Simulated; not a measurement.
# Ag4Sb4S8, r2SCAN: a self-consistent calculation at fixed positions

Program: an electronic-structure code (development build), plane waves with its own PAW datasets. The cell is a slab in vacuum. It was generated, and needn't be a real material.

## Input

Lengths are in Å, energies in eV and positions fractional. Keys for the starting density, mixing and convergence are left out.

```yaml
crystal:
  lattice:
    - [4.474824, 0.0, 0.0]
    - [-2.280474, 6.537035, 0.0]
    - [0.0, 0.0, 29.97862055]
  atoms:
    - { symbol: Ag, position: [0.231322, 0.351679, 0.71646461] }
    - { symbol: Ag, position: [0.97576, 0.140417, 0.48934406] }
    - { symbol: Ag, position: [0.655648, 0.227372, 0.60361149] }
    - { symbol: Ag, position: [0.520985, 0.102514, 0.37613022] }
    - { symbol: Sb, position: [0.298009, 0.673943, 0.54859532] }
    - { symbol: Sb, position: [0.784513, 0.633646, 0.43855298] }
    - { symbol: Sb, position: [0.974453, 0.765387, 0.66064556] }
    - { symbol: Sb, position: [0.267375, 0.504991, 0.32261337] }
    - { symbol: S, position: [0.51866, 0.388446, 0.526872] }
    - { symbol: S, position: [0.266214, 0.824788, 0.46215134] }
    - { symbol: S, position: [0.64865, 0.965432, 0.68539252] }
    - { symbol: S, position: [0.784271, 0.320693, 0.2835354] }
    - { symbol: S, position: [0.397923, 0.410305, 0.64100729] }
    - { symbol: S, position: [0.105218, 0.808285, 0.35303187] }
    - { symbol: S, position: [0.719864, 0.888074, 0.55733122] }
    - { symbol: S, position: [0.983138, 0.310973, 0.41642679] }
kpoints:
  mp_grid: { grid: [4, 3, 1], shift: [0.0, 0.0, 0.0] }
magnetization:
  spin_polarized: false
scf:
  occupations: { method: gaussian, width: 0.0481 }
  lower_state_search: "off"
hamiltonian:
  pseudopotentials: { kind: paw }
  xc: r2scan
efield:
  axis: 3
  dipole_correction: true
  amplitude: -0.06
basis:
  ecutwfc: 500
```

## Result

- Free energy: -63655.0865 eV per cell, -3978.4429 eV per atom (its zero depends on the PAW datasets)
- Energy extrapolated to zero smearing: -63655.0857 eV per cell
- Valence electrons: 184
- k-points at the start of the run: 7
- Spin: not polarised

Electrons near each atom are the smooth valence density's integral over a sphere (radii in Å: Ag 1.40, Sb 1.40, S 1.32). The spheres may overlap, only waves up to 11 Å⁻¹ are summed, and the values aren't ionic charges.

| Atom | Electrons |
|---|---|
| Ag 1 | 17.89 |
| Ag 2 | 17.93 |
| Ag 3 | 18.00 |
| Ag 4 | 18.03 |
| Sb 5 | 13.38 |
| Sb 6 | 12.97 |
| Sb 7 | 12.82 |
| Sb 8 | 12.83 |
| S 9 | 5.21 |
| S 10 | 5.40 |
| S 11 | 5.19 |
| S 12 | 5.13 |
| S 13 | 5.32 |
| S 14 | 5.24 |
| S 15 | 5.73 |
| S 16 | 5.26 |

Long-wave Fourier components of the smooth valence density, as the integral over the cell of the density times exp(-iG·r), in electrons:

| h k l | d, Å | Re | Im |
|---|---|---|---|
| 0 0 1 | 29.979 | -127 | 11.7 |
| 0 0 2 | 14.989 | 19.7 | -4.38 |
| 0 0 3 | 9.993 | 32.9 | -10.3 |
| 0 0 4 | 7.495 | -11.8 | 8.68 |
| 0 1 0 | 6.537 | -8.70 | -21.6 |
| 0 1 1 | 6.387 | 1.68 | 7.54 |
| 0 1 -1 | 6.387 | -5.66 | 11.2 |
| 0 0 5 | 5.996 | -18.0 | 6.52 |
| 0 1 2 | 5.992 | 15.9 | 11.5 |
| 0 1 -2 | 5.992 | 16.5 | 5.80 |
| 0 1 3 | 5.471 | -12.4 | -12.5 |
| 0 1 -3 | 5.471 | -6.01 | -2.97 |
| 0 0 6 | 4.996 | 13.1 | -10.8 |
| 0 1 4 | 4.926 | -12.6 | 4.21 |

This state isn't known to be the ground state.
